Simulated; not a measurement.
# Ru, a composed functional: a self-consistent calculation at fixed positions

Program: an electronic-structure code (development build), plane waves with its own PAW datasets. The system is an isolated atom, molecule or cluster in a periodic box.

## Input

Lengths are in Å, energies in eV and positions fractional. Keys for the starting density, mixing and convergence are left out.

```yaml
crystal:
  lattice:
    - [11.034575, 0.0, 0.0]
    - [0.0, 10.779299, 0.0]
    - [0.0, 0.0, 10.779418]
  atoms:
    - { symbol: Ru, position: [0.5, 0.5, 0.5], spin: 4.0 }
kpoints:
  mp_grid: { grid: [1, 1, 1], shift: [0.0, 0.0, 0.0] }
magnetization:
  spin_polarized: true
scf:
  occupations: { method: gaussian, width: 0.0264 }
hamiltonian:
  pseudopotentials: { kind: paw }
  xc: { exchange: slater, correlation: pbe }
basis:
  ecutwfc: 420
```

## Result

- Free energy: -5699.0935 eV per cell, -5699.0935 eV per atom (its zero depends on the PAW datasets)
- Energy extrapolated to zero smearing: -5699.0935 eV per cell
- Valence electrons: 16
- k-points at the start of the run: 1
- Spin: collinear
- Total spin moment of the cell: about 4.0 μB

Electrons near each atom are the smooth valence density's integral over a sphere (radii in Å: Ru 1.40). The spheres may overlap, only waves up to 11 Å⁻¹ are summed, and the values aren't ionic charges. The spin moments are the program's own, from other spheres that don't overlap.

| Atom | Electrons | Spin moment, μB |
|---|---|---|
| Ru 1 | 14.46 | 4.00 |

Long-wave Fourier components of the smooth valence density, as its integral over the cell times exp(-iG·r), in electrons:

| h k l | d, Å | Re | Im |
|---|---|---|---|
| 1 0 0 | 11.035 | -15.3 | 0.00 |
| 0 0 1 | 10.779 | -15.3 | 0.00 |
| 0 1 0 | 10.779 | -15.3 | 0.00 |
| 1 0 1 | 7.711 | 14.6 | 0.00 |
| 1 0 -1 | 7.711 | 14.6 | 0.00 |
| 1 1 0 | 7.711 | 14.6 | 0.00 |
| 1 -1 0 | 7.711 | 14.6 | 0.00 |
| 0 1 1 | 7.622 | 14.6 | 0.00 |
| 0 1 -1 | 7.622 | 14.6 | 0.00 |
| 1 1 1 | 6.271 | -14.0 | 0.00 |
| 1 1 -1 | 6.271 | -14.0 | 0.00 |
| 1 -1 1 | 6.271 | -14.0 | 0.00 |
| 1 -1 -1 | 6.271 | -14.0 | 0.00 |
| 2 0 0 | 5.517 | 13.5 | 0.00 |

This state isn't known to be the ground state.
